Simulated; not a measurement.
# Fe4Se4, r2SCAN: a self-consistent calculation at fixed positions

Program: an electronic-structure code (development build), plane waves with its own PAW datasets. The cell is strained, with displaced atoms. It was generated, and needn't be a real material.

## Input

Lengths are in Å, energies in eV and positions fractional. Keys for the starting density, mixing and convergence are left out.

```yaml
crystal:
  lattice:
    - [5.755495, 3.381941, -0.140937]
    - [-1.789187, 3.157968, -0.135218]
    - [3.767665, -0.146045, 5.956687]
  atoms:
    - { symbol: Fe, position: [0.988325, 0.027575, 0.007191] }
    - { symbol: Fe, position: [0.495156, 0.500096, 0.995334] }
    - { symbol: Fe, position: [0.22016, 0.760898, 0.516708] }
    - { symbol: Fe, position: [0.755826, 0.292988, 0.5073] }
    - { symbol: Se, position: [0.051867, 0.647508, 0.232792] }
    - { symbol: Se, position: [0.553655, 0.140737, 0.243135] }
    - { symbol: Se, position: [0.44661, 0.878019, 0.753386] }
    - { symbol: Se, position: [0.966472, 0.360335, 0.744112] }
kpoints:
  mp_grid: { grid: [3, 5, 3], shift: [0.5, 0.5, 0.0] }
magnetization:
  spin_polarized: false
scf:
  occupations: { method: fermi_dirac }
  lower_state_search: "off"
hamiltonian:
  pseudopotentials: { kind: paw }
  xc: r2scan
basis:
  ecutwfc: 500
```

## Result

- Free energy: -39852.4235 eV per cell, -4981.5529 eV per atom (its zero depends on the PAW datasets)
- Energy extrapolated to zero smearing: -39852.2774 eV per cell
- Valence electrons: 128
- k-points at the start of the run: 23
- Spin: not polarised

Electrons near each atom are the smooth valence density's integral over a sphere (radii in Å: Fe 1.40, Se 1.40). The spheres may overlap, only waves up to 11 Å⁻¹ are summed, and the values aren't ionic charges.

| Atom | Electrons |
|---|---|
| Fe 1 | 15.48 |
| Fe 2 | 15.40 |
| Fe 3 | 15.42 |
| Fe 4 | 15.33 |
| Se 5 | 15.10 |
| Se 6 | 15.06 |
| Se 7 | 15.09 |
| Se 8 | 15.17 |

Long-wave Fourier components of the smooth valence density, as the integral over the cell of the density times exp(-iG·r), in electrons:

| h k l | d, Å | Re | Im |
|---|---|---|---|
| 0 0 1 | 5.943 | 2.03 | 2.03 |
| 1 0 0 | 5.926 | 3.70 | -0.69 |
| 1 0 1 | 5.714 | -0.40 | -0.46 |
| 0 1 -1 | 3.538 | 2.00 | -0.92 |
| 1 0 -1 | 3.472 | -5.07 | 0.09 |
| 0 1 0 | 3.395 | -1.24 | -2.27 |
| 1 0 2 | 3.345 | 1.00 | -2.96 |
| 2 0 1 | 3.335 | 22.7 | 4.48 |
| 1 1 0 | 3.201 | 28.8 | -1.73 |
| 1 -1 1 | 3.165 | 21.3 | 5.73 |
| 0 0 2 | 2.972 | 2.26 | -7.50 |
| 2 0 0 | 2.963 | 36.0 | -3.18 |
| 1 1 -1 | 2.925 | -38.9 | 4.27 |
| 2 0 2 | 2.857 | -35.8 | 1.07 |

This state isn't known to be the ground state. Spin polarisation was switched off, and a magnetic state may lie much lower.
